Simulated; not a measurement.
# Sn2Rh2, LDA with spin-orbit coupling: a self-consistent calculation at fixed positions

Program: an electronic-structure code (development build), plane waves with its own PAW datasets. The cell is a crystal's, with a point defect. It was generated, and needn't be a real material.

## Input

Lengths are in Å, energies in eV and positions fractional. Keys for the starting density, mixing and convergence are left out.

```yaml
crystal:
  lattice:
    - [2.160081, 3.588254, 0.097474]
    - [-2.3417, 3.693112, 0.00315]
    - [0.12073, 0.074359, 5.386823]
  atoms:
    - { symbol: Sn, position: [0.060673, 0.935271, 0.035281] }
    - { symbol: Rh, position: [0.027793, 0.99576, 0.532518] }
    - { symbol: Rh, position: [0.322282, 0.328799, 0.212483] }
    - { symbol: Sn, position: [0.654291, 0.677977, 0.776373] }
kpoints:
  mp_grid: { grid: [5, 5, 4], shift: [0.0, 0.0, 0.0] }
magnetization:
  noncollinear: true
  spin_orbit: true
scf:
  occupations: { method: fermi_dirac }
hamiltonian:
  pseudopotentials: { kind: paw_fr }
  xc: lda
basis:
  ecutwfc: 420
```

## Result

- Free energy: -24322.1039 eV per cell, -6080.5260 eV per atom (its zero depends on the PAW datasets)
- Energy extrapolated to zero smearing: -24322.0500 eV per cell
- Valence electrons: 62
- k-points at the start of the run: 51
- Spin: spinor wavefunctions, with every site's spin moment under 0.01 μB

Electrons near each atom are the smooth valence density's integral over a sphere (radii in Å: Sn 1.40, Rh 1.40). The spheres may overlap, only waves up to 11 Å⁻¹ are summed, and the values aren't ionic charges.

| Atom | Electrons |
|---|---|
| Sn 1 | 12.58 |
| Rh 2 | 16.12 |
| Rh 3 | 16.08 |
| Sn 4 | 12.31 |

Long-wave Fourier components of the smooth valence density, as the integral over the cell of the density times exp(-iG·r), in electrons:

| h k l | d, Å | Re | Im |
|---|---|---|---|
| 0 0 1 | 5.381 | 2.18 | -2.44 |
| 0 1 0 | 3.910 | 11.5 | 1.82 |
| 1 0 0 | 3.742 | 10.3 | -9.13 |
| 1 1 0 | 3.636 | 9.74 | 0.26 |
| 0 1 -1 | 3.198 | 11.3 | -0.16 |
| 1 0 1 | 3.150 | -21.8 | -1.89 |
| 0 1 1 | 3.129 | -21.3 | 3.96 |
| 1 1 1 | 3.055 | 11.4 | 5.20 |
| 1 0 -1 | 3.000 | 11.4 | -2.84 |
| 1 1 -1 | 2.973 | -20.1 | 0.14 |
| 0 0 2 | 2.691 | -0.07 | -9.09 |
| 1 -1 0 | 2.247 | 25.8 | -4.65 |
| 0 1 -2 | 2.241 | 21.8 | 8.00 |
| 1 0 2 | 2.240 | 11.9 | -6.78 |

This state isn't known to be the ground state.
